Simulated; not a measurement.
# SmNi2B2, PBEsol: a self-consistent calculation at fixed positions

Program: an electronic-structure code (development build), plane waves with its own PAW datasets. The cell is a known structure type with other elements put in, then strained and with its atoms displaced. It was generated, and needn't be a real material.

## Input

Lengths are in Å, energies in eV and positions fractional. Keys for the starting density, mixing and convergence are left out.

```yaml
crystal:
  lattice:
    - [-0.029439, 3.644511, -0.006982]
    - [3.640163, -0.029439, 0.000318]
    - [1.804981, 1.8159, -4.347649]
  atoms:
    - { symbol: Sm, position: [0.00484, 0.912044, 0.012361] }
    - { symbol: Ni, position: [0.807293, 0.273424, 0.479363] }
    - { symbol: Ni, position: [0.259554, 0.797562, 0.511081] }
    - { symbol: B, position: [0.404472, 0.469295, 0.226147] }
    - { symbol: B, position: [0.698517, 0.552642, 0.769033] }
kpoints:
  mp_grid: { grid: [5, 5, 4], shift: [0.0, 0.0, 0.5] }
magnetization:
  spin_polarized: false
scf:
  occupations: { method: cold, width: 0.0317 }
  lower_state_search: "off"
hamiltonian:
  pseudopotentials: { kind: paw }
  xc: pbesol
basis:
  ecutwfc: 420
```

## Result

- Free energy: -20056.0564 eV per cell, -4011.2113 eV per atom (its zero depends on the PAW datasets)
- Energy extrapolated to zero smearing: -20056.0557 eV per cell
- Valence electrons: 58
- k-points at the start of the run: 50
- Spin: not polarised

Electrons near each atom are the smooth valence density's integral over a sphere (radii in Å: Sm 1.40, Ni 1.38, B 1.15). The spheres may overlap, only waves up to 11 Å⁻¹ are summed, and the values aren't ionic charges.

| Atom | Electrons |
|---|---|
| Sm 1 | 14.13 |
| Ni 2 | 18.24 |
| Ni 3 | 18.19 |
| B 4 | 2.92 |
| B 5 | 2.84 |

Long-wave Fourier components of the smooth valence density, as its integral over the cell times exp(-iG·r), in electrons:

| h k l | d, Å | Re | Im |
|---|---|---|---|
| 0 0 1 | 4.344 | -18.9 | -1.84 |
| 1 0 1 | 3.365 | 5.46 | 0.13 |
| 0 1 0 | 3.357 | 7.16 | 4.86 |
| 0 1 1 | 3.357 | 2.45 | 5.50 |
| 1 0 0 | 3.356 | 12.0 | -0.55 |
| 1 -1 0 | 2.596 | -16.8 | -4.78 |
| 1 1 1 | 2.555 | -14.7 | 12.1 |
| 1 0 2 | 2.272 | 5.38 | -1.08 |
| 0 1 -1 | 2.266 | 5.64 | 3.46 |
| 0 1 2 | 2.266 | 13.1 | 1.34 |
| 1 0 -1 | 2.263 | 1.50 | 1.27 |
| 1 -1 1 | 2.231 | 28.2 | -2.91 |
| 1 -1 -1 | 2.226 | 26.0 | -3.00 |
| 1 1 2 | 2.205 | 26.1 | -6.04 |

This state isn't known to be the ground state.
